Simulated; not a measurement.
# Mg2O2Al3Ni3, r2SCAN: a self-consistent calculation at fixed positions

Program: an electronic-structure code (development build), plane waves with its own PAW datasets. The cell is a stack of two films. It was generated, and needn't be a real material.

## Input

Lengths are in Å, energies in eV and positions fractional. Keys for the starting density, mixing and convergence are left out.

```yaml
crystal:
  lattice:
    - [2.984477, 0.014865, -0.011998]
    - [-0.021022, -4.195124, 0.008229]
    - [-0.039228, -0.019026, 9.725917]
  atoms:
    - { symbol: Mg, position: [0.484865, 0.65634, 0.080332] }
    - { symbol: Mg, position: [0.979537, 0.123896, 0.263857] }
    - { symbol: O, position: [0.511643, 0.16936, 0.082064] }
    - { symbol: O, position: [0.025618, 0.677671, 0.270226] }
    - { symbol: Al, position: [0.960268, 0.607277, 0.481199] }
    - { symbol: Al, position: [0.984543, 0.097501, 0.681034] }
    - { symbol: Al, position: [0.965875, 0.580208, 0.858692] }
    - { symbol: Ni, position: [0.507958, 0.088963, 0.469955] }
    - { symbol: Ni, position: [0.510304, 0.627675, 0.667373] }
    - { symbol: Ni, position: [0.522158, 0.130776, 0.843048] }
kpoints:
  mp_grid: { grid: [6, 4, 2], shift: [0.5, 0.5, 0.5] }
magnetization:
  spin_polarized: false
scf:
  occupations: { method: gaussian, width: 0.0783 }
  lower_state_search: "off"
hamiltonian:
  pseudopotentials: { kind: paw }
  xc: r2scan
basis:
  ecutwfc: 500
```

## Result

- Free energy: -24150.6333 eV per cell, -2415.0633 eV per atom (its zero depends on the PAW datasets)
- Energy extrapolated to zero smearing: -24150.6262 eV per cell
- Valence electrons: 95
- k-points at the start of the run: 24
- Spin: not polarised

Electrons near each atom are the smooth valence density's integral over a sphere (radii in Å: Mg 1.40, O 0.95, Al 1.40, Ni 1.38). The spheres may overlap, only waves up to 11 Å⁻¹ are summed, and the values aren't ionic charges.

| Atom | Electrons |
|---|---|
| Mg 1 | 9.26 |
| Mg 2 | 9.53 |
| O 3 | 5.64 |
| O 4 | 5.69 |
| Al 5 | 2.48 |
| Al 6 | 2.87 |
| Al 7 | 2.50 |
| Ni 8 | 17.83 |
| Ni 9 | 18.14 |
| Ni 10 | 18.01 |

Long-wave Fourier components of the smooth valence density, as its integral over the cell times exp(-iG·r), in electrons:

| h k l | d, Å | Re | Im |
|---|---|---|---|
| 0 0 1 | 9.726 | -6.32 | 7.67 |
| 0 0 2 | 4.863 | -5.65 | -1.46 |
| 0 1 0 | 4.195 | 13.4 | -6.62 |
| 0 1 1 | 3.857 | -5.17 | -7.25 |
| 0 1 -1 | 3.846 | -2.23 | 3.25 |
| 0 0 3 | 3.242 | -8.14 | -6.00 |
| 0 1 2 | 3.182 | 29.1 | 16.9 |
| 0 1 -2 | 3.170 | -14.1 | -27.7 |
| 1 0 0 | 2.984 | -39.3 | 3.68 |
| 1 0 -1 | 2.859 | 3.46 | 24.6 |
| 1 0 1 | 2.847 | -1.10 | -25.5 |
| 0 1 3 | 2.570 | -24.4 | 24.2 |
| 0 1 -3 | 2.560 | -26.1 | 23.5 |
| 1 0 -2 | 2.553 | -14.8 | -6.87 |

This state isn't known to be the ground state.
